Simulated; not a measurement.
# K2Cd8P6, a composed functional: a self-consistent calculation at fixed positions

Program: an electronic-structure code (development build), plane waves with its own PAW datasets. The cell is a slab in vacuum. It was generated, and needn't be a real material.

## Input

Lengths are in Å, energies in eV and positions fractional. Keys for the starting density, mixing and convergence are left out.

```yaml
crystal:
  lattice:
    - [4.354466, 0.0, 0.0]
    - [2.177503, 24.420191, 0.0]
    - [0.0, 0.0, 20.20680907]
  atoms:
    - { symbol: K, position: [0.049303, 0.599397, 0.43110095] }
    - { symbol: K, position: [0.33902, 0.077304, 0.5201778] }
    - { symbol: Cd, position: [0.862983, 0.984795, 0.42065029] }
    - { symbol: Cd, position: [0.1134, 0.467584, 0.51529778] }
    - { symbol: Cd, position: [0.231907, 0.210932, 0.43872177] }
    - { symbol: Cd, position: [0.523746, 0.689522, 0.52372536] }
    - { symbol: Cd, position: [0.451545, 0.800023, 0.4329599] }
    - { symbol: Cd, position: [0.715621, 0.280053, 0.52149943] }
    - { symbol: Cd, position: [0.645203, 0.395908, 0.43218333] }
    - { symbol: Cd, position: [0.928066, 0.874331, 0.52105966] }
    - { symbol: P, position: [0.762885, 0.175767, 0.48960702] }
    - { symbol: P, position: [0.045557, 0.657541, 0.57934972] }
    - { symbol: P, position: [0.596848, 0.495033, 0.45883261] }
    - { symbol: P, position: [0.869967, 0.974672, 0.55672648] }
    - { symbol: P, position: [0.165909, 0.337359, 0.47597346] }
    - { symbol: P, position: [0.456236, 0.812583, 0.56787241] }
kpoints:
  mp_grid: { grid: [4, 1, 1], shift: [0.5, 0.0, 0.0] }
magnetization:
  spin_polarized: false
scf:
  occupations: { method: fermi_dirac }
  lower_state_search: "off"
hamiltonian:
  pseudopotentials: { kind: paw }
  xc: { exchange: b88, correlation: pbe }
efield:
  axis: 3
  dipole_correction: true
basis:
  ecutwfc: 420
```

## Result

- Free energy: -73817.1663 eV per cell, -4613.5729 eV per atom (its zero depends on the PAW datasets)
- Energy extrapolated to zero smearing: -73816.9924 eV per cell
- Valence electrons: 208
- k-points at the start of the run: 2
- Spin: not polarised

Electrons near each atom are the smooth valence density's integral over a sphere (radii in Å: K 1.40, Cd 1.40, P 1.39). The spheres may overlap, only waves up to 11 Å⁻¹ are summed, and the values aren't ionic charges.

| Atom | Electrons |
|---|---|
| K 1 | 7.82 |
| K 2 | 7.82 |
| Cd 3 | 18.59 |
| Cd 4 | 18.69 |
| Cd 5 | 18.70 |
| Cd 6 | 18.71 |
| Cd 7 | 18.59 |
| Cd 8 | 18.65 |
| Cd 9 | 18.70 |
| Cd 10 | 18.66 |
| P 11 | 4.35 |
| P 12 | 4.11 |
| P 13 | 4.41 |
| P 14 | 4.08 |
| P 15 | 4.25 |
| P 16 | 4.02 |

Long-wave Fourier components of the smooth valence density, as its integral over the cell times exp(-iG·r), in electrons:

| h k l | d, Å | Re | Im |
|---|---|---|---|
| 0 1 0 | 24.420 | -2.13 | 0.23 |
| 0 0 1 | 20.207 | -195 | -21.7 |
| 0 1 1 | 15.568 | -4.35 | -1.58 |
| 0 1 -1 | 15.568 | 11.0 | 2.94 |
| 0 2 0 | 12.210 | -16.7 | 31.7 |
| 0 2 1 | 10.450 | 23.3 | -32.8 |
| 0 2 -1 | 10.450 | 9.95 | -26.7 |
| 0 0 2 | 10.103 | 159 | 36.8 |
| 0 1 2 | 9.336 | 7.34 | 0.59 |
| 0 1 -2 | 9.336 | -20.0 | -6.32 |
| 0 3 0 | 8.140 | -1.20 | 1.94 |
| 0 2 2 | 7.784 | -27.5 | 29.1 |
| 0 2 -2 | 7.784 | -4.98 | 19.5 |
| 0 3 1 | 7.550 | 0.38 | -0.20 |

This state isn't known to be the ground state.
